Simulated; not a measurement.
# Ni2O4H3, a composed functional: a self-consistent calculation at fixed positions

Program: an electronic-structure code (development build), plane waves with its own PAW datasets. The cell is a crystal's, with a point defect. It was generated, and needn't be a real material.

## Input

Lengths are in Å, energies in eV and positions fractional. Keys for the starting density, mixing and convergence are left out.

```yaml
crystal:
  lattice:
    - [4.679798, 2.646959, 0.03593]
    - [-1.576908, 2.676362, 0.046344]
    - [-0.00767, 0.0744, 4.553603]
  atoms:
    - { symbol: Ni, position: [0.003427, 0.992831, 0.0142] }
    - { symbol: Ni, position: [0.486993, 0.493137, 0.999066] }
    - { symbol: O, position: [0.190341, 0.482488, 0.210018] }
    - { symbol: O, position: [0.67148, 0.031909, 0.21762] }
    - { symbol: O, position: [0.338274, 0.981344, 0.79723] }
    - { symbol: O, position: [0.80521, 0.48702, 0.807413] }
    - { symbol: H, position: [0.187178, 0.487476, 0.449551] }
    - { symbol: H, position: [0.329014, 0.991878, 0.576148] }
    - { symbol: H, position: [0.819813, 0.474171, 0.568544] }
kpoints:
  mp_grid: { grid: [4, 6, 4], shift: [0.0, 0.0, 0.5] }
magnetization:
  spin_polarized: false
scf:
  occupations: { method: cold, width: 0.0416 }
  lower_state_search: "off"
hamiltonian:
  pseudopotentials: { kind: paw }
  xc: { exchange: r2scan, correlation: pbesol }
basis:
  ecutwfc: 500
```

## Result

- Free energy: -14023.3623 eV per cell, -1558.1514 eV per atom (its zero depends on the PAW datasets)
- Energy extrapolated to zero smearing: -14023.3629 eV per cell
- Valence electrons: 63
- k-points at the start of the run: 48
- Spin: not polarised

Electrons near each atom are the smooth valence density's integral over a sphere (radii in Å: Ni 1.38, O 0.95, H 0.66). The spheres may overlap, only waves up to 11 Å⁻¹ are summed, and the values aren't ionic charges.

| Atom | Electrons |
|---|---|
| Ni 1 | 17.73 |
| Ni 2 | 18.29 |
| O 3 | 5.82 |
| O 4 | 5.56 |
| O 5 | 5.88 |
| O 6 | 5.76 |
| H 7 | 0.79 |
| H 8 | 0.96 |
| H 9 | 0.78 |

Long-wave Fourier components of the smooth valence density, as its integral over the cell times exp(-iG·r), in electrons:

| h k l | d, Å | Re | Im |
|---|---|---|---|
| 1 0 0 | 5.375 | -1.36 | -1.98 |
| 0 0 1 | 4.552 | 35.0 | -1.23 |
| 1 0 1 | 3.498 | -0.98 | -2.71 |
| 1 0 -1 | 3.450 | 0.37 | 0.91 |
| 0 1 0 | 3.105 | -0.43 | -1.31 |
| 1 -1 0 | 2.710 | 16.9 | -0.48 |
| 2 0 0 | 2.688 | 14.2 | 1.98 |
| 1 1 0 | 2.668 | 18.9 | 1.36 |
| 0 1 1 | 2.602 | -1.34 | -1.03 |
| 0 1 -1 | 2.530 | 1.18 | 0.72 |
| 1 -1 -1 | 2.348 | 9.73 | 0.88 |
| 1 1 1 | 2.335 | 35.7 | 0.57 |
| 2 0 1 | 2.328 | 10.4 | 0.93 |
| 1 -1 1 | 2.309 | 34.0 | -2.18 |

This state isn't known to be the ground state.
